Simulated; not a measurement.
# ClTl2F4Yb, a composed functional: a self-consistent calculation at fixed positions

Program: an electronic-structure code (development build), plane waves with its own PAW datasets. The cell is a known structure type with other elements put in, then strained and with its atoms displaced. It was generated, and needn't be a real material.

## Input

Lengths are in Å, energies in eV and positions fractional. Keys for the starting density, mixing and convergence are left out.

```yaml
crystal:
  lattice:
    - [3.851191, -0.019445, -0.09329]
    - [-0.019445, 3.929726, -0.090059]
    - [-0.215876, -0.208399, 8.80248]
  atoms:
    - { symbol: Cl, position: [0.993281, 0.002149, 0.498777] }
    - { symbol: Tl, position: [0.519854, 0.472451, 0.712243] }
    - { symbol: Tl, position: [0.506894, 0.438402, 0.273109] }
    - { symbol: F, position: [0.505916, 0.03986, 0.850621] }
    - { symbol: F, position: [0.008619, 0.544311, 0.858557] }
    - { symbol: F, position: [0.512869, 0.019841, 0.144985] }
    - { symbol: F, position: [0.977196, 0.507131, 0.158135] }
    - { symbol: Yb, position: [0.000176, 0.051749, 0.012955] }
kpoints:
  mp_grid: { grid: [5, 5, 2], shift: [0.5, 0.5, 0.5] }
magnetization:
  spin_polarized: false
scf:
  occupations: { method: gaussian, width: 0.0108 }
  lower_state_search: "off"
hamiltonian:
  pseudopotentials: { kind: paw }
  xc: { exchange: { pbe: 0.31, slater: 0.69 }, correlation: pbe }
basis:
  ecutwfc: 420
```

## Result

- Free energy: -40137.1764 eV per cell, -5017.1471 eV per atom (its zero depends on the PAW datasets)
- Energy extrapolated to zero smearing: -40137.1753 eV per cell
- Valence electrons: 85
- k-points at the start of the run: 25
- Spin: not polarised

Electrons near each atom are the smooth valence density's integral over a sphere (radii in Å: Cl 1.28, Tl 1.40, F 0.96, Yb 1.40). The spheres may overlap, only waves up to 11 Å⁻¹ are summed, and the values aren't ionic charges.

| Atom | Electrons |
|---|---|
| Cl 1 | 6.05 |
| Tl 2 | 11.31 |
| Tl 3 | 11.57 |
| F 4 | 6.71 |
| F 5 | 6.70 |
| F 6 | 6.80 |
| F 7 | 6.76 |
| Yb 8 | 22.16 |

Long-wave Fourier components of the smooth valence density, as its integral over the cell times exp(-iG·r), in electrons:

| h k l | d, Å | Re | Im |
|---|---|---|---|
| 0 0 1 | 8.787 | 27.5 | -2.36 |
| 0 0 2 | 4.394 | -0.09 | -4.29 |
| 0 1 0 | 3.926 | 5.72 | -11.1 |
| 1 0 0 | 3.848 | 5.99 | 2.82 |
| 0 1 -1 | 3.649 | 18.6 | -3.88 |
| 1 0 -1 | 3.590 | 16.1 | 1.93 |
| 0 1 1 | 3.524 | 13.2 | -6.25 |
| 1 0 1 | 3.463 | 16.9 | -1.50 |
| 0 1 -2 | 2.998 | 32.7 | -0.03 |
| 1 0 -2 | 2.968 | 30.3 | -0.29 |
| 0 0 3 | 2.929 | -0.31 | -1.81 |
| 0 1 2 | 2.862 | 28.9 | -3.15 |
| 1 0 2 | 2.827 | 32.0 | -2.26 |
| 1 -1 0 | 2.764 | 9.17 | -2.68 |

This state isn't known to be the ground state.
